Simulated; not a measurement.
# Cu2Zr2Te6Y2, BLYP +U: a self-consistent calculation at fixed positions

Program: an electronic-structure code (development build), plane waves with its own PAW datasets. The cell is a known structure type with other elements put in, then strained and with its atoms displaced. It was generated, and needn't be a real material.

## Input

Lengths are in Å, energies in eV and positions fractional. Keys for the starting density, mixing and convergence are left out.

```yaml
crystal:
  lattice:
    - [4.205423, 0.019138, -0.032879]
    - [2.070737, -7.022936, 0.004258]
    - [0.084323, 0.031771, -10.840788]
  atoms:
    - { symbol: Cu, position: [0.481329, 0.068504, 0.742288] }
    - { symbol: Cu, position: [0.550293, 0.931126, 0.248026] }
    - { symbol: Zr, position: [0.74438, 0.498116, 0.758125] }
    - { symbol: Zr, position: [0.252341, 0.506686, 0.23858] }
    - { symbol: Te, position: [0.354238, 0.266183, 0.939511] }
    - { symbol: Te, position: [0.641659, 0.725602, 0.444506] }
    - { symbol: Te, position: [0.636861, 0.729954, 0.056556] }
    - { symbol: Te, position: [0.356028, 0.285381, 0.557512] }
    - { symbol: "Y", position: [0.972561, 0.999947, 0.003138] }
    - { symbol: "Y", position: [0.999992, 0.006913, 0.505903] }
    - { symbol: Te, position: [0.07715, 0.869318, 0.757196] }
    - { symbol: Te, position: [0.923329, 0.136711, 0.250504] }
kpoints:
  mp_grid: { grid: [5, 3, 2], shift: [0.0, 0.0, 0.0] }
magnetization:
  spin_polarized: false
scf:
  occupations: { method: gaussian, width: 0.0961 }
  lower_state_search: "off"
hamiltonian:
  pseudopotentials: { kind: paw }
  xc: blyp
  hubbard:
    projectors: all-electron-ortho-atomic
    sites: [{ species: Zr, l: d, u_eff: 1.05 }]
basis:
  ecutwfc: 420
```

## Result

- Free energy: -71369.7143 eV per cell, -5947.4762 eV per atom (its zero depends on the PAW datasets)
- Energy extrapolated to zero smearing: -71369.6947 eV per cell
- Valence electrons: 180
- k-points at the start of the run: 16
- Spin: not polarised

Electrons near each atom are the smooth valence density's integral over a sphere (radii in Å: Cu 1.40, Zr 1.40, Te 1.40, Y 1.40). The spheres may overlap, only waves up to 11 Å⁻¹ are summed, and the values aren't ionic charges.

| Atom | Electrons |
|---|---|
| Cu 1 | 18.76 |
| Cu 2 | 18.73 |
| Zr 3 | 9.74 |
| Zr 4 | 9.74 |
| Te 5 | 14.33 |
| Te 6 | 14.27 |
| Te 7 | 14.35 |
| Te 8 | 14.30 |
| Y 9 | 9.10 |
| Y 10 | 9.00 |
| Te 11 | 14.42 |
| Te 12 | 14.40 |

Eigenvalues of the Hubbard occupation matrices (for one spin):

- Zr 3 4d: 0.14 0.18 0.19 0.37 0.59
- Zr 4 4d: 0.14 0.17 0.20 0.38 0.59

Long-wave Fourier components of the smooth valence density, as its integral over the cell times exp(-iG·r), in electrons:

| h k l | d, Å | Re | Im |
|---|---|---|---|
| 0 0 1 | 10.840 | 1.20 | 0.69 |
| 0 1 0 | 7.032 | 41.3 | -0.27 |
| 0 1 -1 | 5.915 | -13.5 | 0.96 |
| 0 1 1 | 5.884 | 14.6 | 1.43 |
| 0 0 2 | 5.420 | -22.8 | -1.93 |
| 0 1 -2 | 4.305 | -20.4 | 1.23 |
| 0 1 2 | 4.281 | -21.5 | -0.39 |
| 1 0 0 | 4.039 | -26.7 | 3.82 |
| 1 1 0 | 4.019 | -26.6 | 3.33 |
| 1 0 1 | 3.805 | 16.0 | -0.10 |
| 1 1 1 | 3.784 | -11.7 | 1.07 |
| 1 0 -1 | 3.764 | -14.3 | 1.39 |
| 1 1 -1 | 3.752 | 11.7 | -0.02 |
| 0 0 3 | 3.613 | -3.01 | 1.07 |

This state isn't known to be the ground state.
